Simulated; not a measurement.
# Zr6In2, r2SCAN: a self-consistent calculation at fixed positions

Program: an electronic-structure code (development build), plane waves with its own PAW datasets. The cell is a known structure type with other elements put in, at an estimated volume. It was generated, and needn't be a real material.

## Input

Lengths are in Å, energies in eV and positions fractional. Keys for the starting density, mixing and convergence are left out.

```yaml
crystal:
  lattice:
    - [2.994393, 5.186436, 0.0]
    - [-2.994393, 5.186436, 0.0]
    - [0.0, 0.0, 4.784691]
  atoms:
    - { symbol: Zr, position: [0.833, 0.833, 0.25] }
    - { symbol: Zr, position: [0.167, 0.666, 0.75] }
    - { symbol: Zr, position: [0.334, 0.833, 0.25] }
    - { symbol: Zr, position: [0.167, 0.167, 0.75] }
    - { symbol: Zr, position: [0.833, 0.334, 0.25] }
    - { symbol: Zr, position: [0.666, 0.167, 0.75] }
    - { symbol: In, position: [0.3333, 0.3334, 0.25] }
    - { symbol: In, position: [0.6666, 0.6667, 0.75] }
kpoints:
  mp_grid: { grid: [4, 4, 4], shift: [0.0, 0.0, 0.5] }
magnetization:
  spin_polarized: false
scf:
  occupations: { method: fermi_dirac }
  lower_state_search: "off"
hamiltonian:
  pseudopotentials: { kind: paw }
  xc: r2scan
basis:
  ecutwfc: 500
```

## Result

- Free energy: -36393.7564 eV per cell, -4549.2195 eV per atom (its zero depends on the PAW datasets)
- Energy extrapolated to zero smearing: -36393.6631 eV per cell
- Valence electrons: 98
- k-points at the start of the run: 14
- Spin: not polarised

Electrons near each atom are the smooth valence density's integral over a sphere (radii in Å: Zr 1.40, In 1.40). The spheres may overlap, only waves up to 11 Å⁻¹ are summed, and the values aren't ionic charges.

| Atom | Electrons |
|---|---|
| Zr 1 | 10.37 |
| Zr 2 | 10.37 |
| Zr 3 | 10.37 |
| Zr 4 | 10.37 |
| Zr 5 | 10.37 |
| Zr 6 | 10.37 |
| In 7 | 11.97 |
| In 8 | 11.97 |

Long-wave Fourier components of the smooth valence density, as the integral over the cell of the density times exp(-iG·r), in electrons:

| h k l | d, Å | Re | Im |
|---|---|---|---|
| 0 1 0 | 5.186 | -1.47 | 0.00 |
| 1 0 0 | 5.186 | -1.47 | 0.00 |
| 1 1 0 | 5.186 | -1.46 | 0.00 |
| 0 1 1 | 3.517 | -2.66 | 0.00 |
| 0 1 -1 | 3.517 | 2.66 | 0.00 |
| 1 0 1 | 3.517 | -2.66 | 0.00 |
| 1 0 -1 | 3.517 | 2.66 | 0.00 |
| 1 1 1 | 3.517 | 2.66 | 0.00 |
| 1 1 -1 | 3.517 | -2.66 | 0.00 |
| 1 -1 0 | 2.994 | 3.42 | 0.01 |
| 1 2 0 | 2.994 | 3.42 | 0.00 |
| 2 1 0 | 2.994 | 3.42 | 0.00 |
| 0 2 0 | 2.593 | -21.3 | 0.00 |
| 2 0 0 | 2.593 | -21.3 | 0.00 |

This state isn't known to be the ground state.
